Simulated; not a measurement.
# Se6B2Tl2, PBE: a self-consistent calculation at fixed positions

Program: an electronic-structure code (development build), plane waves with its own PAW datasets. The cell is strained, with displaced atoms. It was generated, and needn't be a real material.

## Input

Lengths are in Å, energies in eV and positions fractional. Keys for the starting density, mixing and convergence are left out.

```yaml
crystal:
  lattice:
    - [-2.916912, 0.081274, 6.409458]
    - [6.267956, 0.01593, -0.022636]
    - [1.691163, 6.246015, 3.276873]
  atoms:
    - { symbol: Se, position: [0.073766, 0.099394, 0.863416] }
    - { symbol: Se, position: [0.945246, 0.477134, 0.123419] }
    - { symbol: B, position: [0.718201, 0.806227, 0.047929] }
    - { symbol: B, position: [0.773704, 0.357942, 0.943107] }
    - { symbol: Se, position: [0.521138, 0.965176, 0.10485] }
    - { symbol: Se, position: [0.618162, 0.563765, 0.88679] }
    - { symbol: Se, position: [0.695176, 0.58824, 0.332308] }
    - { symbol: Se, position: [0.028075, 0.414584, 0.660956] }
    - { symbol: Tl, position: [0.115321, 0.084966, 0.344718] }
    - { symbol: Tl, position: [0.464869, 0.922883, 0.655751] }
kpoints:
  mp_grid: { grid: [3, 4, 3], shift: [0.0, 0.0, 0.0] }
magnetization:
  spin_polarized: false
scf:
  occupations: { method: fermi_dirac }
  lower_state_search: "off"
hamiltonian:
  pseudopotentials: { kind: paw }
  xc: pbe
basis:
  ecutwfc: 420
```

## Result

- Free energy: -56016.7829 eV per cell, -5601.6783 eV per atom (its zero depends on the PAW datasets)
- Energy extrapolated to zero smearing: -56016.7819 eV per cell
- Valence electrons: 128
- k-points at the start of the run: 19
- Spin: not polarised

Electrons near each atom are the smooth valence density's integral over a sphere (radii in Å: Se 1.40, B 1.15, Tl 1.40). The spheres may overlap, only waves up to 11 Å⁻¹ are summed, and the values aren't ionic charges.

| Atom | Electrons |
|---|---|
| Se 1 | 15.08 |
| Se 2 | 15.03 |
| B 3 | 2.91 |
| B 4 | 2.93 |
| Se 5 | 15.23 |
| Se 6 | 15.13 |
| Se 7 | 15.04 |
| Se 8 | 15.07 |
| Tl 9 | 11.12 |
| Tl 10 | 11.13 |

Long-wave Fourier components of the smooth valence density, as its integral over the cell times exp(-iG·r), in electrons:

| h k l | d, Å | Re | Im |
|---|---|---|---|
| 0 0 1 | 6.196 | 19.8 | 1.24 |
| 1 0 1 | 5.749 | 7.60 | 15.5 |
| 1 0 0 | 5.622 | 8.06 | 16.0 |
| 1 -1 0 | 5.561 | 0.66 | 0.83 |
| 0 1 1 | 5.206 | 8.47 | 1.66 |
| 0 1 0 | 5.144 | -8.09 | -1.53 |
| 1 -1 1 | 4.155 | -15.5 | 0.08 |
| 1 -1 -1 | 4.122 | 13.5 | -2.20 |
| 1 1 1 | 3.576 | 1.57 | 2.90 |
| 1 0 2 | 3.514 | -13.6 | 3.90 |
| 1 0 -1 | 3.428 | -15.2 | 5.08 |
| 0 1 2 | 3.369 | 4.69 | 0.63 |
| 2 -1 1 | 3.365 | -14.8 | -11.0 |
| 2 -1 0 | 3.330 | 14.2 | 8.73 |

This state isn't known to be the ground state.
